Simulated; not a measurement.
# Pd2Na2F6, r2SCAN +U: a self-consistent calculation at fixed positions

Program: an electronic-structure code (development build), plane waves with its own PAW datasets. The cell is a known structure type with other elements put in, at an estimated volume. It was generated, and needn't be a real material.

## Input

Lengths are in Å, energies in eV and positions fractional. Keys for the starting density, mixing and convergence are left out.

```yaml
crystal:
  lattice:
    - [3.096862, 0.0, 0.0]
    - [1.548431, -5.13864, 0.0]
    - [0.0, 0.0, -7.558453]
  atoms:
    - { symbol: Pd, position: [0.0, 0.0, 0.0], spin: 1.0 }
    - { symbol: Pd, position: [0.0, 0.0, 0.5], spin: -1.0 }
    - { symbol: Na, position: [0.254, 0.492, 0.75], spin: 0.0 }
    - { symbol: Na, position: [0.746, 0.508, 0.25], spin: 0.0 }
    - { symbol: F, position: [0.9276, 0.1448, 0.75], spin: 0.0 }
    - { symbol: F, position: [0.0724, 0.8552, 0.25], spin: 0.0 }
    - { symbol: F, position: [0.6273, 0.7454, 0.9424], spin: 0.0 }
    - { symbol: F, position: [0.3727, 0.2546, 0.4424], spin: 0.0 }
    - { symbol: F, position: [0.3727, 0.2546, 0.0576], spin: 0.0 }
    - { symbol: F, position: [0.6273, 0.7454, 0.5576], spin: 0.0 }
kpoints:
  mp_grid: { grid: [6, 4, 3], shift: [0.0, 0.0, 0.0] }
magnetization:
  spin_polarized: true
scf:
  occupations: { method: tetrahedron }
hamiltonian:
  pseudopotentials: { kind: paw }
  xc: r2scan
  hubbard:
    projectors: all-electron-ortho-atomic
    sites: [{ species: Pd, l: d, u_eff: 2.12 }]
    double_counting: amf
basis:
  ecutwfc: 500
```

## Result

- Free energy: -21810.6310 eV per cell, -2181.0631 eV per atom (its zero depends on the PAW datasets)
- Valence electrons: 96
- k-points at the start of the run: 38
- Spin: collinear
- Total spin moment of the cell: about 0.0 μB

Electrons near each atom are the smooth valence density's integral over a sphere (radii in Å: Pd 1.40, Na 1.40, F 0.96). The spheres may overlap, only waves up to 11 Å⁻¹ are summed, and the values aren't ionic charges. The spin moments are the program's own, from other spheres that don't overlap.

| Atom | Electrons | Spin moment, μB |
|---|---|---|
| Pd 1 | 17.40 | 1.38 |
| Pd 2 | 17.40 | -1.38 |
| Na 3 | 8.28 | 0.00 |
| Na 4 | 8.28 | 0.00 |
| F 5 | 6.80 | 0.00 |
| F 6 | 6.80 | 0.00 |
| F 7 | 6.77 | 0.13 |
| F 8 | 6.77 | -0.13 |
| F 9 | 6.77 | 0.13 |
| F 10 | 6.77 | -0.13 |

Long-wave Fourier components of the smooth valence density, as its integral over the cell times exp(-iG·r), in electrons:

| h k l | d, Å | Re | Im |
|---|---|---|---|
| 0 1 0 | 5.139 | 21.8 | 0.00 |
| 0 1 1 | 4.250 | 1.78 | 0.00 |
| 0 1 -1 | 4.250 | -1.78 | 0.00 |
| 0 0 2 | 3.779 | 18.2 | 0.00 |
| 0 1 2 | 3.045 | 29.3 | 0.00 |
| 0 1 -2 | 3.045 | 29.3 | 0.00 |
| 1 0 0 | 2.965 | 17.0 | 0.00 |
| 1 1 0 | 2.965 | 17.0 | 0.00 |
| 1 0 1 | 2.760 | 2.89 | 0.00 |
| 1 0 -1 | 2.760 | -2.89 | 0.00 |
| 1 1 1 | 2.760 | -2.89 | 0.00 |
| 1 1 -1 | 2.760 | 2.89 | 0.00 |
| 0 2 0 | 2.569 | 10.1 | 0.00 |
| 0 2 1 | 2.433 | 8.47 | 0.00 |

This state isn't known to be the ground state.
